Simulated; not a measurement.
# Eu2K2S4, PBE +U: a self-consistent calculation at fixed positions

Program: an electronic-structure code (development build), plane waves with its own PAW datasets. The cell matches entry 2105800 of the Crystallography Open Database, at 0.979 times its volume per atom.

## Input

Lengths are in Å, energies in eV and positions fractional. Keys for the starting density, mixing and convergence are left out.

```yaml
crystal:
  lattice:
    - [4.06953493, 2.34954795, 14.44605956]
    - [-2.03476747, 1.17477397, 7.22302978]
    - [0.0, -2.34954795, 7.22302978]
  atoms:
    - { symbol: Eu, position: [0.25, 0.5, 0.5] }
    - { symbol: Eu, position: [0.75, 0.5, 0.5] }
    - { symbol: K, position: [0.0, 0.0, 0.0] }
    - { symbol: K, position: [0.5, 0.0, 0.0] }
    - { symbol: S, position: [0.11768, 0.23536, 0.23536] }
    - { symbol: S, position: [0.61768, 0.23536, 0.23536] }
    - { symbol: S, position: [0.38232, 0.76464, 0.76464] }
    - { symbol: S, position: [0.88232, 0.76464, 0.76464] }
kpoints:
  mp_grid: { grid: [3, 5, 5], shift: [0.0, 0.5, 0.5] }
magnetization:
  spin_polarized: true
scf:
  occupations: { method: fermi_dirac }
hamiltonian:
  pseudopotentials: { kind: paw }
  xc: pbe
  hubbard:
    projectors: all-electron-ortho-atomic
    sites: [{ species: Eu, l: f, u_eff: 6.45 }]
basis:
  ecutwfc: 420
```

## Result

- Free energy: -24227.7827 eV per cell, -3028.4728 eV per atom (its zero depends on the PAW datasets)
- Energy extrapolated to zero smearing: -24227.7673 eV per cell
- Valence electrons: 76
- k-points at the start of the run: 24
- Spin: collinear
- Total spin moment of the cell: about 12.0 μB

Electrons near each atom are the smooth valence density's integral over a sphere (radii in Å: Eu 1.40, K 1.40, S 1.32). The spheres may overlap, only waves up to 11 Å⁻¹ are summed, and the values aren't ionic charges. The spin moments are the program's own, from other spheres that don't overlap.

| Atom | Electrons | Spin moment, μB |
|---|---|---|
| Eu 1 | 14.64 | 6.10 |
| Eu 2 | 14.64 | 6.10 |
| K 3 | 7.87 | -0.01 |
| K 4 | 7.87 | -0.01 |
| S 5 | 5.40 | -0.08 |
| S 6 | 5.40 | -0.08 |
| S 7 | 5.40 | -0.08 |
| S 8 | 5.40 | -0.08 |

Long-wave Fourier components of the smooth valence density, as its integral over the cell times exp(-iG·r), in electrons:

| h k l | d, Å | Re | Im |
|---|---|---|---|
| 2 1 1 | 7.223 | -20.0 | 0.00 |
| 4 2 2 | 3.611 | 21.7 | 0.00 |
| 0 0 1 | 3.479 | -8.72 | 0.00 |
| 0 1 0 | 3.479 | -8.72 | 0.00 |
| 2 0 0 | 3.479 | -8.72 | 0.00 |
| 2 1 0 | 3.352 | 19.3 | 0.00 |
| 2 0 1 | 3.352 | 19.3 | 0.00 |
| 0 1 1 | 3.352 | 19.4 | 0.00 |
| 2 2 1 | 2.954 | 38.6 | 0.00 |
| 2 1 2 | 2.954 | 38.6 | 0.00 |
| 4 1 1 | 2.954 | 38.6 | 0.00 |
| 4 2 1 | 2.734 | -4.22 | 0.00 |
| 4 1 2 | 2.734 | -4.22 | 0.00 |
| 2 2 2 | 2.734 | -4.22 | 0.00 |

This state isn't known to be the ground state.
